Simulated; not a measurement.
# Ga2CuBrO2, a composed functional: a self-consistent calculation at fixed positions

Program: an electronic-structure code (development build), plane waves with its own PAW datasets. The cell is a known structure type with other elements put in, then strained and with its atoms displaced. It was generated, and needn't be a real material.

## Input

Lengths are in Å, energies in eV and positions fractional. Keys for the starting density, mixing and convergence are left out.

```yaml
crystal:
  lattice:
    - [3.693993, -0.027443, -0.089544]
    - [-1.870763, 3.369496, -0.001737]
    - [-2.060019, 1.009305, 8.544383]
  atoms:
    - { symbol: Ga, position: [0.774697, 0.235182, 0.273696] }
    - { symbol: Ga, position: [0.249944, 0.724011, 0.743736] }
    - { symbol: Cu, position: [0.451521, 0.426364, 0.511343], spin: 1.0 }
    - { symbol: Br, position: [0.030612, 0.025189, 0.004787] }
    - { symbol: O, position: [0.388292, 0.515002, 0.325583] }
    - { symbol: O, position: [0.552454, 0.440335, 0.686168] }
kpoints:
  mp_grid: { grid: [6, 5, 2], shift: [0, 0, 0] }
magnetization:
  spin_polarized: true
scf:
  occupations: { method: fermi_dirac, width: 0.0381 }
hamiltonian:
  pseudopotentials: { kind: paw }
  xc: { exchange: pbesol, correlation: pbesol, exx: { coeff: 0.237 } }
basis:
  ecutwfc: 420
```

## Result

- Free energy: -17978.0635 eV per cell, -2996.3439 eV per atom (its zero depends on the PAW datasets)
- Energy extrapolated to zero smearing: -17978.0630 eV per cell
- Valence electrons: 64
- k-points at the start of the run: 32
- Spin: collinear
- Total spin moment of the cell: about 1.4 μB

Electrons near each atom are the smooth valence density's integral over a sphere (radii in Å: Ga 1.40, Cu 1.40, Br 1.40, O 0.95). The spheres may overlap, only waves up to 11 Å⁻¹ are summed, and the values aren't ionic charges. The spin moments are the program's own, from other spheres that don't overlap.

| Atom | Electrons | Spin moment, μB |
|---|---|---|
| Ga 1 | 11.79 | 0.11 |
| Ga 2 | 11.65 | 0.14 |
| Cu 3 | 21.28 | 0.13 |
| Br 4 | 6.03 | 0.13 |
| O 5 | 5.83 | 0.20 |
| O 6 | 5.95 | 0.20 |

Long-wave Fourier components of the smooth valence density, as its integral over the cell times exp(-iG·r), in electrons:

| h k l | d, Å | Re | Im |
|---|---|---|---|
| 0 0 1 | 8.505 | -19.0 | 1.42 |
| 0 0 2 | 4.253 | -6.29 | 0.14 |
| 0 1 0 | 3.338 | -20.0 | -8.70 |
| 1 -1 -1 | 3.241 | -19.4 | 0.42 |
| 0 1 1 | 3.221 | 4.33 | 4.36 |
| 1 0 0 | 3.165 | -17.6 | -6.70 |
| 1 0 -1 | 3.158 | 5.82 | 7.01 |
| 1 -1 0 | 3.132 | 6.41 | 1.60 |
| 0 1 -1 | 3.005 | 34.8 | 10.6 |
| 1 -1 -2 | 2.934 | 35.1 | -1.74 |
| 0 0 3 | 2.835 | 1.78 | 1.06 |
| 1 0 1 | 2.807 | 32.3 | 0.41 |
| 1 0 -2 | 2.790 | -6.74 | -5.92 |
| 0 1 2 | 2.767 | -3.31 | -4.61 |

This state isn't known to be the ground state.
